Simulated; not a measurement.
# Ni3Mn, PBE: a self-consistent calculation at fixed positions

Program: an electronic-structure code (development build), plane waves with its own PAW datasets. The cell matches entry 1523338 of the Crystallography Open Database, at 1.029 times its volume per atom.

## Input

Lengths are in Å, energies in eV and positions fractional. Keys for the starting density, mixing and convergence are left out.

```yaml
crystal:
  lattice:
    - [3.62699, 0.0, 0.0]
    - [0.0, 3.62699, 0.0]
    - [0.0, 0.0, 3.62699]
  atoms:
    - { symbol: Ni, position: [0.0, 0.5, 0.5] }
    - { symbol: Ni, position: [0.5, 0.0, 0.5] }
    - { symbol: Ni, position: [0.5, 0.5, 0.0] }
    - { symbol: Mn, position: [0.0, 0.0, 0.0] }
kpoints:
  mp_grid: { grid: [5, 5, 5], shift: [0.0, 0.0, 0.0] }
magnetization:
  spin_polarized: false
scf:
  occupations: { method: fermi_dirac }
  lower_state_search: "off"
hamiltonian:
  pseudopotentials: { kind: paw }
  xc: pbe
basis:
  ecutwfc: 420
```

## Result

- Free energy: -21417.3304 eV per cell, -5354.3326 eV per atom (its zero depends on the PAW datasets)
- Energy extrapolated to zero smearing: -21417.1602 eV per cell
- Valence electrons: 69
- k-points at the start of the run: 10
- Spin: not polarised

Electrons near each atom are the smooth valence density's integral over a sphere (radii in Å: Ni 1.38, Mn 1.40). The spheres may overlap, only waves up to 11 Å⁻¹ are summed, and the values aren't ionic charges.

| Atom | Electrons |
|---|---|
| Ni 1 | 17.82 |
| Ni 2 | 17.82 |
| Ni 3 | 17.82 |
| Mn 4 | 14.73 |

Long-wave Fourier components of the smooth valence density, as its integral over the cell times exp(-iG·r), in electrons:

| h k l | d, Å | Re | Im |
|---|---|---|---|
| 0 0 1 | 3.627 | -3.22 | 0.00 |
| 0 1 0 | 3.627 | -3.22 | 0.00 |
| 1 0 0 | 3.627 | -3.22 | 0.00 |
| 0 1 1 | 2.565 | -3.18 | 0.00 |
| 0 1 -1 | 2.565 | -3.18 | 0.00 |
| 1 0 1 | 2.565 | -3.18 | 0.00 |
| 1 0 -1 | 2.565 | -3.18 | 0.00 |
| 1 1 0 | 2.565 | -3.18 | 0.00 |
| 1 -1 0 | 2.565 | -3.18 | 0.00 |
| 1 1 1 | 2.094 | 40.3 | 0.00 |
| 1 1 -1 | 2.094 | 40.3 | 0.00 |
| 1 -1 1 | 2.094 | 40.3 | 0.00 |
| 1 -1 -1 | 2.094 | 40.3 | 0.00 |
| 0 0 2 | 1.813 | 35.4 | 0.00 |

This state isn't known to be the ground state.
